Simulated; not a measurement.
# Ge2Cd2Na4, HSE06: a self-consistent calculation at fixed positions

Program: an electronic-structure code (development build), plane waves with its own PAW datasets. The cell is a known structure type with other elements put in, then strained and with its atoms displaced. It was generated, and needn't be a real material.

## Input

Lengths are in Å, energies in eV and positions fractional. Keys for the starting density, mixing and convergence are left out.

```yaml
crystal:
  lattice:
    - [4.508663, 3.776377, 0.036952]
    - [4.59438, -3.882568, 0.153016]
    - [-0.113668, 0.086037, -5.50903]
  atoms:
    - { symbol: Ge, position: [0.780038, 0.238252, 0.740245] }
    - { symbol: Ge, position: [0.253577, 0.762704, 0.266931] }
    - { symbol: Cd, position: [0.512101, 0.493358, 0.012903] }
    - { symbol: Cd, position: [0.488134, 0.511641, 0.482231] }
    - { symbol: Na, position: [0.295735, 0.036018, 0.747404] }
    - { symbol: Na, position: [0.703298, 0.954314, 0.243038] }
    - { symbol: Na, position: [0.030559, 0.307812, 0.259066] }
    - { symbol: Na, position: [0.96107, 0.685818, 0.749848] }
kpoints:
  mp_grid: { grid: [2, 2, 3], shift: [0, 0, 0] }
magnetization:
  spin_polarized: false
scf:
  occupations: { method: fermi_dirac }
hamiltonian:
  pseudopotentials: { kind: paw }
  xc: hse06
basis:
  ecutwfc: 420
```

## Result

The hybrid ran on the mesh above. Its free energy and density were then corrected to a 3×3×3 mesh, by adding the change that a PBE run showed between the two meshes.

- Free energy: -31054.0155 eV per cell, -3881.7519 eV per atom (its zero depends on the PAW datasets)
- Valence electrons: 104
- k-points at the start of the run: 8
- Spin: not polarised

Electrons near each atom are the smooth valence density's integral over a sphere (radii in Å: Ge 1.40, Cd 1.40, Na 1.40). The spheres may overlap, only waves up to 11 Å⁻¹ are summed, and the values aren't ionic charges.

| Atom | Electrons |
|---|---|
| Ge 1 | 12.94 |
| Ge 2 | 13.20 |
| Cd 3 | 19.02 |
| Cd 4 | 19.08 |
| Na 5 | 8.25 |
| Na 6 | 8.25 |
| Na 7 | 8.27 |
| Na 8 | 8.25 |

Long-wave Fourier components of the smooth valence density, as its integral over the cell times exp(-iG·r), in electrons:

| h k l | d, Å | Re | Im |
|---|---|---|---|
| 0 1 0 | 5.921 | -24.0 | 0.89 |
| 1 0 0 | 5.795 | -22.2 | 0.22 |
| 0 0 1 | 5.504 | -2.29 | -3.28 |
| 1 1 0 | 4.548 | 40.0 | -3.77 |
| 0 1 -1 | 4.135 | -12.6 | -4.68 |
| 1 0 -1 | 3.997 | 10.7 | -1.97 |
| 1 0 1 | 3.984 | -11.9 | 8.71 |
| 0 1 1 | 3.934 | 12.5 | 1.00 |
| 1 -1 0 | 3.827 | 5.88 | 2.70 |
| 1 1 -1 | 3.579 | -2.16 | 3.39 |
| 1 1 1 | 3.437 | -1.07 | -2.61 |
| 1 -1 1 | 3.188 | 25.8 | -6.44 |
| 1 -1 -1 | 3.099 | -21.9 | -1.09 |
| 0 2 0 | 2.961 | 9.56 | -0.39 |

This state isn't known to be the ground state.
